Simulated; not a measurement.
# Ni2Se2, PBE: a self-consistent calculation at fixed positions

Program: an electronic-structure code (development build), plane waves with its own PAW datasets. The cell is a known structure type with other elements put in, at an estimated volume. It was generated, and needn't be a real material.

## Input

Lengths are in Å, energies in eV and positions fractional. Keys for the starting density, mixing and convergence are left out.

```yaml
crystal:
  lattice:
    - [5.21141149, 2.60570574, 2.60570574]
    - [2.60570574, 5.21141149, 2.60570574]
    - [2.60570574, 2.60570574, 5.21141149]
  atoms:
    - { symbol: Ni, position: [0.0, 0.0, 0.0], spin: 2.0 }
    - { symbol: Ni, position: [0.5, 0.5, 0.5], spin: -2.0 }
    - { symbol: Se, position: [0.25, 0.25, 0.25] }
    - { symbol: Se, position: [0.75, 0.75, 0.75] }
kpoints:
  mp_grid: { grid: [6, 6, 6], shift: [0.5, 0.5, 0.5] }
magnetization:
  spin_polarized: true
scf:
  occupations: { method: fermi_dirac, width: 0.0873 }
hamiltonian:
  pseudopotentials: { kind: paw }
  xc: pbe
basis:
  ecutwfc: 420
```

## Result

- Free energy: -22617.8501 eV per cell, -5654.4625 eV per atom (its zero depends on the PAW datasets)
- Energy extrapolated to zero smearing: -22617.8164 eV per cell
- Valence electrons: 68
- k-points at the start of the run: 28
- Spin: collinear
- Total spin moment of the cell: about 0.0 μB

Electrons near each atom are the smooth valence density's integral over a sphere (radii in Å: Ni 1.38, Se 1.40). The spheres may overlap, only waves up to 11 Å⁻¹ are summed, and the values aren't ionic charges. The spin moments are the program's own, from other spheres that don't overlap.

| Atom | Electrons | Spin moment, μB |
|---|---|---|
| Ni 1 | 17.32 | 0.67 |
| Ni 2 | 17.32 | -0.67 |
| Se 3 | 14.94 | 0.00 |
| Se 4 | 14.94 | 0.00 |

Long-wave Fourier components of the smooth valence density, as the integral over the cell of the density times exp(-iG·r), in electrons:

| h k l | d, Å | Re | Im |
|---|---|---|---|
| 1 0 1 | 3.009 | 5.44 | 0.00 |
| 1 1 0 | 3.009 | 5.44 | 0.00 |
| 0 1 1 | 3.009 | 5.44 | 0.00 |
| 2 2 2 | 3.009 | 5.45 | 0.00 |
| 1 1 2 | 2.606 | 44.8 | 0.00 |
| 1 2 1 | 2.606 | 44.8 | 0.00 |
| 2 1 1 | 2.606 | 44.8 | 0.00 |
| 0 1 -1 | 1.843 | 33.9 | 0.00 |
| 1 0 -1 | 1.843 | 33.9 | 0.00 |
| 1 -1 0 | 1.843 | 33.9 | 0.00 |
| 3 2 3 | 1.843 | 33.9 | 0.00 |
| 2 3 3 | 1.843 | 33.9 | 0.00 |
| 3 3 2 | 1.843 | 33.9 | 0.00 |
| 0 0 2 | 1.571 | 4.74 | 0.00 |

This state isn't known to be the ground state.
